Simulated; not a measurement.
# LaMg3, PBE: a self-consistent calculation at fixed positions

Program: an electronic-structure code (development build), plane waves with its own PAW datasets. The cell matches entry 1522791 of the Crystallography Open Database, at 0.981 times its volume per atom.

## Input

Lengths are in Å, energies in eV and positions fractional. Keys for the starting density, mixing and convergence are left out.

```yaml
crystal:
  lattice:
    - [0.0, 3.722384, 3.722384]
    - [3.722384, 0.0, 3.722384]
    - [3.722384, 3.722384, 0.0]
  atoms:
    - { symbol: La, position: [0.0, 0.0, 0.0] }
    - { symbol: Mg, position: [0.5, 0.5, 0.5] }
    - { symbol: Mg, position: [0.25, 0.25, 0.25] }
    - { symbol: Mg, position: [0.75, 0.75, 0.75] }
kpoints:
  mp_grid: { grid: [4, 4, 4], shift: [0.0, 0.0, 0.0] }
magnetization:
  spin_polarized: false
scf:
  occupations: { method: fermi_dirac }
  lower_state_search: "off"
hamiltonian:
  pseudopotentials: { kind: paw }
  xc: pbe
basis:
  ecutwfc: 420
```

## Result

- Free energy: -12022.0543 eV per cell, -3005.5136 eV per atom (its zero depends on the PAW datasets)
- Energy extrapolated to zero smearing: -12022.0259 eV per cell
- Valence electrons: 41
- k-points at the start of the run: 8
- Spin: not polarised

Electrons near each atom are the smooth valence density's integral over a sphere (radii in Å: La 1.40, Mg 1.40). The spheres may overlap, only waves up to 11 Å⁻¹ are summed, and the values aren't ionic charges.

| Atom | Electrons |
|---|---|
| La 1 | 8.30 |
| Mg 2 | 8.85 |
| Mg 3 | 8.96 |
| Mg 4 | 8.96 |

Long-wave Fourier components of the smooth valence density, as its integral over the cell times exp(-iG·r), in electrons:

| h k l | d, Å | Re | Im |
|---|---|---|---|
| 0 0 1 | 4.298 | -1.81 | 0.00 |
| 0 1 0 | 4.298 | -1.81 | 0.00 |
| 1 0 0 | 4.298 | -1.81 | 0.00 |
| 1 1 1 | 4.298 | -1.81 | 0.00 |
| 0 1 1 | 3.722 | -2.35 | 0.00 |
| 1 0 1 | 3.722 | -2.35 | 0.00 |
| 1 1 0 | 3.722 | -2.35 | 0.00 |
| 0 1 -1 | 2.632 | 23.0 | 0.00 |
| 1 0 -1 | 2.632 | 23.0 | 0.00 |
| 1 1 2 | 2.632 | 23.0 | 0.00 |
| 1 2 1 | 2.632 | 23.0 | 0.00 |
| 1 -1 0 | 2.632 | 23.0 | 0.00 |
| 2 1 1 | 2.632 | 23.0 | 0.00 |
| 0 1 2 | 2.245 | -3.99 | 0.00 |

This state isn't known to be the ground state.
